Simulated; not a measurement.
# C2HgN2S2Cd, r2SCAN: a self-consistent calculation at fixed positions

Program: an electronic-structure code (development build), plane waves with its own PAW datasets. The cell is a crystal's, with a point defect. It was generated, and needn't be a real material.

## Input

Lengths are in Å, energies in eV and positions fractional. Keys for the starting density, mixing and convergence are left out.

```yaml
crystal:
  lattice:
    - [0.032107, 4.286873, 0.094862]
    - [5.645838, -2.100233, 0.010325]
    - [0.548394, -0.145679, -6.758672]
  atoms:
    - { symbol: C, position: [0.262924, 0.51938, 0.768542] }
    - { symbol: C, position: [0.738109, 0.483639, 0.219862] }
    - { symbol: Hg, position: [0.018887, 0.997886, 0.006569] }
    - { symbol: "N", position: [0.357247, 0.715192, 0.841525] }
    - { symbol: "N", position: [0.642304, 0.301817, 0.167262] }
    - { symbol: S, position: [0.130312, 0.255389, 0.680694] }
    - { symbol: S, position: [0.881352, 0.745198, 0.326491] }
    - { symbol: Cd, position: [0.744302, 0.544459, 0.872758] }
kpoints:
  mp_grid: { grid: [5, 3, 3], shift: [0.0, 0.0, 0.5] }
magnetization:
  spin_polarized: false
scf:
  occupations: { method: cold, width: 0.1704 }
  lower_state_search: "off"
hamiltonian:
  pseudopotentials: { kind: paw }
  xc: r2scan
basis:
  ecutwfc: 500
```

## Result

- Free energy: -25174.8252 eV per cell, -3146.8531 eV per atom (its zero depends on the PAW datasets)
- Energy extrapolated to zero smearing: -25174.8318 eV per cell
- Valence electrons: 70
- k-points at the start of the run: 23
- Spin: not polarised

Electrons near each atom are the smooth valence density's integral over a sphere (radii in Å: C 1.06, Hg 1.40, N 1.02, S 1.32, Cd 1.40). The spheres may overlap, only waves up to 11 Å⁻¹ are summed, and the values aren't ionic charges.

| Atom | Electrons |
|---|---|
| C 1 | 4.77 |
| C 2 | 5.05 |
| Hg 3 | 18.65 |
| N 4 | 5.18 |
| N 5 | 5.46 |
| S 6 | 5.64 |
| S 7 | 5.58 |
| Cd 8 | 18.91 |

Long-wave Fourier components of the smooth valence density, as its integral over the cell times exp(-iG·r), in electrons:

| h k l | d, Å | Re | Im |
|---|---|---|---|
| 0 0 1 | 6.759 | 32.0 | 12.2 |
| 0 1 0 | 5.647 | -8.82 | 5.40 |
| 0 1 1 | 4.494 | -0.19 | -8.12 |
| 0 1 -1 | 4.189 | 6.55 | 14.6 |
| 1 0 0 | 4.030 | 14.2 | 13.7 |
| 1 -1 0 | 3.981 | 19.8 | -17.2 |
| 1 -1 -1 | 3.534 | 17.5 | -14.4 |
| 1 0 -1 | 3.486 | 5.59 | 9.57 |
| 1 0 1 | 3.437 | 12.4 | 7.61 |
| 0 0 2 | 3.380 | 1.41 | 13.4 |
| 1 -1 1 | 3.335 | 8.42 | -8.68 |
| 0 1 2 | 2.995 | 4.19 | -12.8 |
| 1 1 0 | 2.854 | 12.0 | -13.9 |
| 0 2 0 | 2.824 | 16.6 | -5.90 |

This state isn't known to be the ground state.
